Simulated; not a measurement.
# Er2Li2S4, r2SCAN: a self-consistent calculation at fixed positions

Program: an electronic-structure code (development build), plane waves with its own PAW datasets. The cell is a known structure type with other elements put in, at an estimated volume. It was generated, and needn't be a real material.

## Input

Lengths are in Å, energies in eV and positions fractional. Keys for the starting density, mixing and convergence are left out.

```yaml
crystal:
  lattice:
    - [7.43220395, 0.0, 0.0]
    - [-1.85805049, 3.21824053, 0.0]
    - [0.0, -2.14549005, 6.31941656]
  atoms:
    - { symbol: Er, position: [0.25, 0.0, 0.5] }
    - { symbol: Er, position: [0.75, 0.0, 0.5] }
    - { symbol: Li, position: [0.0, 0.0, 0.0] }
    - { symbol: Li, position: [0.5, 0.0, 0.0] }
    - { symbol: S, position: [0.12073, 0.48292, 0.72438] }
    - { symbol: S, position: [0.62073, 0.48292, 0.72438] }
    - { symbol: S, position: [0.37927, 0.51708, 0.27562] }
    - { symbol: S, position: [0.87927, 0.51708, 0.27562] }
kpoints:
  mp_grid: { grid: [3, 6, 3], shift: [0.5, 0.0, 0.0] }
magnetization:
  spin_polarized: true
scf:
  occupations: { method: fermi_dirac }
hamiltonian:
  pseudopotentials: { kind: paw }
  xc: r2scan
basis:
  ecutwfc: 500
```

## Result

- Free energy: -28248.6584 eV per cell, -3531.0823 eV per atom (its zero depends on the PAW datasets)
- Energy extrapolated to zero smearing: -28248.6583 eV per cell
- Valence electrons: 74
- k-points at the start of the run: 28 (the crystal's symmetry wasn't imposed)
- Spin: collinear
- Total spin moment of the cell: about 0.0 μB

Electrons near each atom are the smooth valence density's integral over a sphere (radii in Å: Er 1.40, Li 1.40, S 1.32). The spheres may overlap, only waves up to 11 Å⁻¹ are summed, and the values aren't ionic charges. The spin moments are the program's own, from other spheres that don't overlap.

| Atom | Electrons | Spin moment, μB |
|---|---|---|
| Er 1 | 20.09 | -2.95 |
| Er 2 | 20.09 | 2.95 |
| Li 3 | 2.47 | 0.00 |
| Li 4 | 2.47 | 0.00 |
| S 5 | 5.56 | 0.00 |
| S 6 | 5.56 | 0.00 |
| S 7 | 5.56 | 0.00 |
| S 8 | 5.56 | 0.00 |

Long-wave Fourier components of the smooth valence density, as its integral over the cell times exp(-iG·r), in electrons:

| h k l | d, Å | Re | Im |
|---|---|---|---|
| 0 0 1 | 6.319 | -37.2 | 0.00 |
| 0 1 -1 | 3.173 | -25.4 | 0.00 |
| 2 0 0 | 3.173 | -25.4 | 0.00 |
| 2 -1 0 | 3.173 | -25.4 | 0.00 |
| 0 0 2 | 3.160 | 22.3 | 0.00 |
| 0 1 0 | 3.047 | 21.6 | 0.00 |
| 2 0 -1 | 3.047 | 21.6 | 0.00 |
| 2 -1 1 | 3.047 | 21.6 | 0.00 |
| 2 0 1 | 2.663 | 38.2 | 0.00 |
| 2 -1 -1 | 2.663 | 38.2 | 0.00 |
| 0 1 -2 | 2.663 | 38.2 | 0.00 |
| 0 1 1 | 2.454 | -19.5 | 0.00 |
| 2 0 -2 | 2.454 | -19.5 | 0.00 |
| 2 -1 2 | 2.454 | -19.5 | 0.00 |

This state isn't known to be the ground state. An open f shell has many self-consistent states, and a run often ends in a higher one.
